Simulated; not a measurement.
# MoO6CoSr2, PBE: a self-consistent calculation at fixed positions

Program: an electronic-structure code (development build), plane waves with its own PAW datasets. The cell is strained, with displaced atoms. It was generated, and needn't be a real material.

## Input

Lengths are in Å, energies in eV and positions fractional. Keys for the starting density, mixing and convergence are left out.

```yaml
crystal:
  lattice:
    - [0.040232, 4.115095, 4.086738]
    - [4.03863, 0.060439, 4.066532]
    - [4.069929, 4.126188, 0.029139]
  atoms:
    - { symbol: Mo, position: [0.976918, 0.015577, 0.011276] }
    - { symbol: O, position: [0.741885, 0.252903, 0.259993] }
    - { symbol: O, position: [0.258712, 0.742476, 0.256987] }
    - { symbol: O, position: [0.241584, 0.746634, 0.751643] }
    - { symbol: O, position: [0.740745, 0.266447, 0.742544] }
    - { symbol: O, position: [0.270202, 0.244578, 0.730516] }
    - { symbol: O, position: [0.763353, 0.740281, 0.243049] }
    - { symbol: Co, position: [0.503699, 0.490656, 0.497914] }
    - { symbol: Sr, position: [0.248433, 0.256214, 0.242118] }
    - { symbol: Sr, position: [0.762212, 0.736003, 0.760585] }
kpoints:
  mp_grid: { grid: [4, 4, 4], shift: [0.0, 0.0, 0.5] }
magnetization:
  spin_polarized: false
scf:
  occupations: { method: fermi_dirac }
  lower_state_search: "off"
hamiltonian:
  pseudopotentials: { kind: paw }
  xc: pbe
basis:
  ecutwfc: 420
```

## Result

- Free energy: -20580.8211 eV per cell, -2058.0821 eV per atom (its zero depends on the PAW datasets)
- Energy extrapolated to zero smearing: -20580.7378 eV per cell
- Valence electrons: 87
- k-points at the start of the run: 32
- Spin: not polarised

Electrons near each atom are the smooth valence density's integral over a sphere (radii in Å: Mo 1.40, O 0.95, Co 1.39, Sr 1.40). The spheres may overlap, only waves up to 11 Å⁻¹ are summed, and the values aren't ionic charges.

| Atom | Electrons |
|---|---|
| Mo 1 | 12.77 |
| O 2 | 5.67 |
| O 3 | 5.60 |
| O 4 | 5.60 |
| O 5 | 5.62 |
| O 6 | 5.61 |
| O 7 | 5.63 |
| Co 8 | 17.15 |
| Sr 9 | 7.97 |
| Sr 10 | 7.97 |

Long-wave Fourier components of the smooth valence density, as the integral over the cell of the density times exp(-iG·r), in electrons:

| h k l | d, Å | Re | Im |
|---|---|---|---|
| 1 1 1 | 4.740 | -5.46 | -0.93 |
| 0 0 1 | 4.695 | -4.64 | -0.89 |
| 1 0 0 | 4.678 | -4.57 | 1.72 |
| 0 1 0 | 4.647 | -6.30 | -1.79 |
| 1 0 1 | 4.090 | 21.7 | 1.00 |
| 1 1 0 | 4.062 | 21.6 | 1.95 |
| 0 1 1 | 4.034 | 21.4 | 0.64 |
| 2 1 1 | 2.900 | 19.4 | 2.27 |
| 1 1 2 | 2.897 | 19.4 | 1.16 |
| 1 2 1 | 2.865 | 19.2 | -0.77 |
| 0 1 -1 | 2.865 | 19.3 | 1.55 |
| 1 0 -1 | 2.859 | 19.3 | 1.76 |
| 1 -1 0 | 2.847 | 18.8 | -1.79 |
| 2 1 2 | 2.482 | -3.59 | -0.21 |

This state isn't known to be the ground state. Spin polarisation was switched off, and a magnetic state may lie much lower.
